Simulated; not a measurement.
# CrHg2Cl6, PBE +U: a self-consistent calculation at fixed positions

Program: an electronic-structure code (development build), plane waves with its own PAW datasets. The cell is a known structure type with other elements put in, at an estimated volume. It was generated, and needn't be a real material.

## Input

Lengths are in Å, energies in eV and positions fractional. Keys for the starting density, mixing and convergence are left out.

```yaml
crystal:
  lattice:
    - [0.0, 4.81350336, 4.81350336]
    - [4.81350336, 0.0, 4.81350336]
    - [4.81350336, 4.81350336, 0.0]
  atoms:
    - { symbol: Cr, position: [0.0, 0.0, 0.0] }
    - { symbol: Hg, position: [0.25, 0.25, 0.25] }
    - { symbol: Hg, position: [0.75, 0.75, 0.75] }
    - { symbol: Cl, position: [0.76, 0.24, 0.24] }
    - { symbol: Cl, position: [0.24, 0.76, 0.24] }
    - { symbol: Cl, position: [0.24, 0.76, 0.76] }
    - { symbol: Cl, position: [0.76, 0.24, 0.76] }
    - { symbol: Cl, position: [0.24, 0.24, 0.76] }
    - { symbol: Cl, position: [0.76, 0.76, 0.24] }
kpoints:
  mp_grid: { grid: [3, 3, 3], shift: [0.0, 0.0, 0.0] }
magnetization:
  spin_polarized: false
scf:
  occupations: { method: fermi_dirac }
hamiltonian:
  pseudopotentials: { kind: paw }
  xc: pbe
  hubbard:
    projectors: all-electron-ortho-atomic
    sites: [{ species: Cr, l: d, u_eff: 2.25 }]
basis:
  ecutwfc: 420
```

## Result

- Free energy: -37483.1405 eV per cell, -4164.7934 eV per atom (its zero depends on the PAW datasets)
- Energy extrapolated to zero smearing: -37483.0059 eV per cell
- Valence electrons: 96
- k-points at the start of the run: 4
- Spin: not polarised

Electrons near each atom are the smooth valence density's integral over a sphere (radii in Å: Cr 1.40, Hg 1.40, Cl 1.28). The spheres may overlap, only waves up to 11 Å⁻¹ are summed, and the values aren't ionic charges.

| Atom | Electrons |
|---|---|
| Cr 1 | 13.52 |
| Hg 2 | 18.30 |
| Hg 3 | 18.30 |
| Cl 4 | 6.14 |
| Cl 5 | 6.14 |
| Cl 6 | 6.14 |
| Cl 7 | 6.14 |
| Cl 8 | 6.14 |
| Cl 9 | 6.14 |

Eigenvalues of the Hubbard occupation matrices (for one spin):

- Cr 1 3d: 0.41 0.41 0.50 0.50 0.50

Long-wave Fourier components of the smooth valence density, as its integral over the cell times exp(-iG·r), in electrons:

| h k l | d, Å | Re | Im |
|---|---|---|---|
| 0 0 1 | 5.558 | 14.2 | 0.00 |
| 0 1 0 | 5.558 | 14.2 | 0.00 |
| 1 0 0 | 5.558 | 14.2 | 0.00 |
| 1 1 1 | 5.558 | 14.2 | 0.00 |
| 0 1 1 | 4.814 | -10.3 | 0.00 |
| 1 0 1 | 4.814 | -10.3 | 0.00 |
| 1 1 0 | 4.814 | -10.3 | 0.00 |
| 1 1 2 | 3.404 | 29.3 | 0.00 |
| 1 2 1 | 3.404 | 29.3 | 0.00 |
| 1 -1 0 | 3.404 | 29.3 | 0.00 |
| 2 1 1 | 3.404 | 29.3 | 0.00 |
| 0 1 -1 | 3.404 | 29.3 | 0.00 |
| 1 0 -1 | 3.404 | 29.3 | 0.00 |
| 2 2 1 | 2.903 | 8.60 | 0.00 |

This state isn't known to be the ground state.
